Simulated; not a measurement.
# N8Be4Si4, a composed functional: a self-consistent calculation at fixed positions

Program: an electronic-structure code (development build), plane waves with its own PAW datasets. The cell is strained, with displaced atoms. It was generated, and needn't be a real material.

## Input

Lengths are in Å, energies in eV and positions fractional. Keys for the starting density, mixing and convergence are left out.

```yaml
crystal:
  lattice:
    - [5.061394, 0.0009, -0.105036]
    - [0.001039, 5.839059, 0.044715]
    - [-0.098642, 0.036366, 4.73583]
  atoms:
    - { symbol: "N", position: [0.068707, 0.142729, 0.40898] }
    - { symbol: "N", position: [0.923987, 0.896262, 0.868097] }
    - { symbol: "N", position: [0.429851, 0.637978, 0.849438] }
    - { symbol: "N", position: [0.56269, 0.389828, 0.362239] }
    - { symbol: Be, position: [0.091749, 0.633958, 0.007609] }
    - { symbol: Be, position: [0.922441, 0.401675, 0.50839] }
    - { symbol: Be, position: [0.443158, 0.121546, 0.518123] }
    - { symbol: Be, position: [0.543547, 0.884038, 0.0137] }
    - { symbol: "N", position: [0.081996, 0.621574, 0.373787] }
    - { symbol: "N", position: [0.93579, 0.357862, 0.884711] }
    - { symbol: "N", position: [0.390509, 0.110356, 0.881987] }
    - { symbol: "N", position: [0.610059, 0.870682, 0.384367] }
    - { symbol: Si, position: [0.068573, 0.105879, 0.998834] }
    - { symbol: Si, position: [0.897756, 0.871598, 0.500016] }
    - { symbol: Si, position: [0.429549, 0.634546, 0.491966] }
    - { symbol: Si, position: [0.557929, 0.392047, 0.980411] }
kpoints:
  mp_grid: { grid: [4, 3, 4], shift: [0.5, 0.5, 0.0] }
magnetization:
  spin_polarized: false
scf:
  occupations: { method: fermi_dirac }
  lower_state_search: "off"
hamiltonian:
  pseudopotentials: { kind: paw }
  xc: { exchange: r2scan, correlation: pbe }
basis:
  ecutwfc: 500
```

## Result

- Free energy: -6027.7975 eV per cell, -376.7373 eV per atom (its zero depends on the PAW datasets)
- Energy extrapolated to zero smearing: -6027.7975 eV per cell
- Valence electrons: 64
- k-points at the start of the run: 24
- Spin: not polarised

Electrons near each atom are the smooth valence density's integral over a sphere (radii in Å: N 1.02, Be 1.31, Si 1.40). The spheres may overlap, only waves up to 11 Å⁻¹ are summed, and the values aren't ionic charges.

| Atom | Electrons |
|---|---|
| N 1 | 5.09 |
| N 2 | 5.43 |
| N 3 | 5.41 |
| N 4 | 5.26 |
| Be 5 | 2.81 |
| Be 6 | 3.28 |
| Be 7 | 2.79 |
| Be 8 | 3.28 |
| N 9 | 5.26 |
| N 10 | 5.19 |
| N 11 | 5.30 |
| N 12 | 5.51 |
| Si 13 | 6.07 |
| Si 14 | 5.88 |
| Si 15 | 5.76 |
| Si 16 | 4.86 |

Long-wave Fourier components of the smooth valence density, as the integral over the cell of the density times exp(-iG·r), in electrons:

| h k l | d, Å | Re | Im |
|---|---|---|---|
| 0 1 0 | 5.838 | 0.64 | 0.43 |
| 1 0 0 | 5.058 | 0.69 | -0.36 |
| 0 0 1 | 4.732 | -0.89 | 1.12 |
| 1 1 0 | 3.825 | 1.79 | -1.25 |
| 1 -1 0 | 3.821 | 4.07 | 2.62 |
| 0 1 1 | 3.704 | 1.16 | -0.71 |
| 0 1 -1 | 3.649 | 0.97 | -4.44 |
| 1 0 -1 | 3.530 | -1.15 | -1.47 |
| 1 0 1 | 3.386 | 1.21 | -0.69 |
| 1 -1 -1 | 3.035 | -0.25 | -2.28 |
| 1 1 -1 | 3.006 | -1.63 | -2.50 |
| 1 1 1 | 2.944 | 2.57 | -0.78 |
| 0 2 0 | 2.919 | 0.62 | -0.06 |
| 1 -1 1 | 2.915 | -1.62 | -1.23 |

This state isn't known to be the ground state.
